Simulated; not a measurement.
# Ir, r2SCAN: a self-consistent calculation at fixed positions

Program: an electronic-structure code (development build), plane waves with its own PAW datasets. The cell matches entry 1534947 of the Crystallography Open Database, at 0.982 times its volume per atom.

## Input

Lengths are in Å, energies in eV and positions fractional. Keys for the starting density, mixing and convergence are left out.

```yaml
crystal:
  lattice:
    - [0.0, 1.93808909, 1.93808909]
    - [1.93808909, 0.0, 1.93808909]
    - [1.93808909, 1.93808909, 0.0]
  atoms:
    - { symbol: Ir, position: [0.0, 0.0, 0.0] }
kpoints:
  mp_grid: { grid: [8, 8, 8], shift: [0.0, 0.0, 0.0] }
magnetization:
  spin_polarized: false
scf:
  occupations: { method: fermi_dirac, width: 0.0198 }
  lower_state_search: "off"
hamiltonian:
  pseudopotentials: { kind: paw }
  xc: r2scan
basis:
  ecutwfc: 500
```

## Result

- Free energy: -11948.6455 eV per cell, -11948.6455 eV per atom (its zero depends on the PAW datasets)
- Energy extrapolated to zero smearing: -11948.6446 eV per cell
- Valence electrons: 17
- k-points at the start of the run: 29
- Spin: not polarised

Electrons near each atom are the smooth valence density's integral over a sphere (radii in Å: Ir 1.40). The spheres may overlap, only waves up to 11 Å⁻¹ are summed, and the values aren't ionic charges.

| Atom | Electrons |
|---|---|
| Ir 1 | 16.13 |

Long-wave Fourier components of the smooth valence density, as its integral over the cell times exp(-iG·r), in electrons:

| h k l | d, Å | Re | Im |
|---|---|---|---|
| 0 0 1 | 2.238 | 6.84 | 0.00 |
| 0 1 0 | 2.238 | 6.84 | 0.00 |
| 1 0 0 | 2.238 | 6.84 | 0.00 |
| 1 1 1 | 2.238 | 6.84 | 0.00 |
| 0 1 1 | 1.938 | 5.36 | 0.00 |
| 1 0 1 | 1.938 | 5.36 | 0.00 |
| 1 1 0 | 1.938 | 5.36 | 0.00 |
| 0 1 -1 | 1.370 | 2.15 | 0.00 |
| 1 0 -1 | 1.370 | 2.15 | 0.00 |
| 1 1 2 | 1.370 | 2.15 | 0.00 |
| 1 2 1 | 1.370 | 2.15 | 0.00 |
| 1 -1 0 | 1.370 | 2.15 | 0.00 |
| 2 1 1 | 1.370 | 2.15 | 0.00 |
| 0 1 2 | 1.169 | 1.07 | 0.00 |

This state isn't known to be the ground state.
